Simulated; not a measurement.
# ZrRb2Cl6, a composed functional: a self-consistent calculation at fixed positions

Program: an electronic-structure code (development build), plane waves with its own PAW datasets. The cell is strained, with displaced atoms. It was generated, and needn't be a real material.

## Input

Lengths are in Å, energies in eV and positions fractional. Keys for the starting density, mixing and convergence are left out.

```yaml
crystal:
  lattice:
    - [-0.003278, 5.159277, 5.143083]
    - [5.121023, 0.009394, 5.130411]
    - [5.121519, 5.1471, 0.008899]
  atoms:
    - { symbol: Zr, position: [0.011358, 0.013339, 0.998336] }
    - { symbol: Rb, position: [0.270421, 0.244524, 0.243503] }
    - { symbol: Rb, position: [0.746991, 0.752325, 0.775696] }
    - { symbol: Cl, position: [0.746045, 0.242942, 0.248847] }
    - { symbol: Cl, position: [0.249066, 0.766102, 0.255618] }
    - { symbol: Cl, position: [0.268532, 0.720459, 0.813] }
    - { symbol: Cl, position: [0.781841, 0.216407, 0.758271] }
    - { symbol: Cl, position: [0.251712, 0.254137, 0.750717] }
    - { symbol: Cl, position: [0.770737, 0.762466, 0.224971] }
kpoints:
  mp_grid: { grid: [3, 3, 3], shift: [0.5, 0.0, 0.0] }
magnetization:
  spin_polarized: false
scf:
  occupations: { method: fermi_dirac, width: 0.1049 }
  lower_state_search: "off"
hamiltonian:
  pseudopotentials: { kind: paw }
  xc: { exchange: r2scan, correlation: pbesol }
basis:
  ecutwfc: 500
```

## Result

- Free energy: -17311.2938 eV per cell, -1923.4771 eV per atom (its zero depends on the PAW datasets)
- Energy extrapolated to zero smearing: -17311.2938 eV per cell
- Valence electrons: 72
- k-points at the start of the run: 14
- Spin: not polarised

Electrons near each atom are the smooth valence density's integral over a sphere (radii in Å: Zr 1.40, Rb 1.40, Cl 1.28). The spheres may overlap, only waves up to 11 Å⁻¹ are summed, and the values aren't ionic charges.

| Atom | Electrons |
|---|---|
| Zr 1 | 9.86 |
| Rb 2 | 7.45 |
| Rb 3 | 7.45 |
| Cl 4 | 6.27 |
| Cl 5 | 6.26 |
| Cl 6 | 6.28 |
| Cl 7 | 6.29 |
| Cl 8 | 6.27 |
| Cl 9 | 6.27 |

Long-wave Fourier components of the smooth valence density, as the integral over the cell of the density times exp(-iG·r), in electrons:

| h k l | d, Å | Re | Im |
|---|---|---|---|
| 1 0 0 | 5.940 | 9.44 | -0.76 |
| 1 1 1 | 5.935 | 10.5 | -1.50 |
| 0 0 1 | 5.921 | 14.2 | -0.45 |
| 0 1 0 | 5.920 | 11.0 | -0.68 |
| 1 0 1 | 5.149 | 6.49 | 0.03 |
| 1 1 0 | 5.132 | 6.95 | 0.90 |
| 0 1 1 | 5.123 | 7.05 | 1.29 |
| 2 1 1 | 3.642 | 7.78 | -1.93 |
| 1 -1 0 | 3.632 | 8.80 | 1.99 |
| 1 1 2 | 3.631 | 9.18 | 1.38 |
| 0 1 -1 | 3.627 | 7.78 | 2.92 |
| 1 0 -1 | 3.627 | 8.42 | -1.00 |
| 1 2 1 | 3.624 | 7.95 | -1.87 |
| 2 0 1 | 3.107 | 2.62 | 0.25 |

This state isn't known to be the ground state.
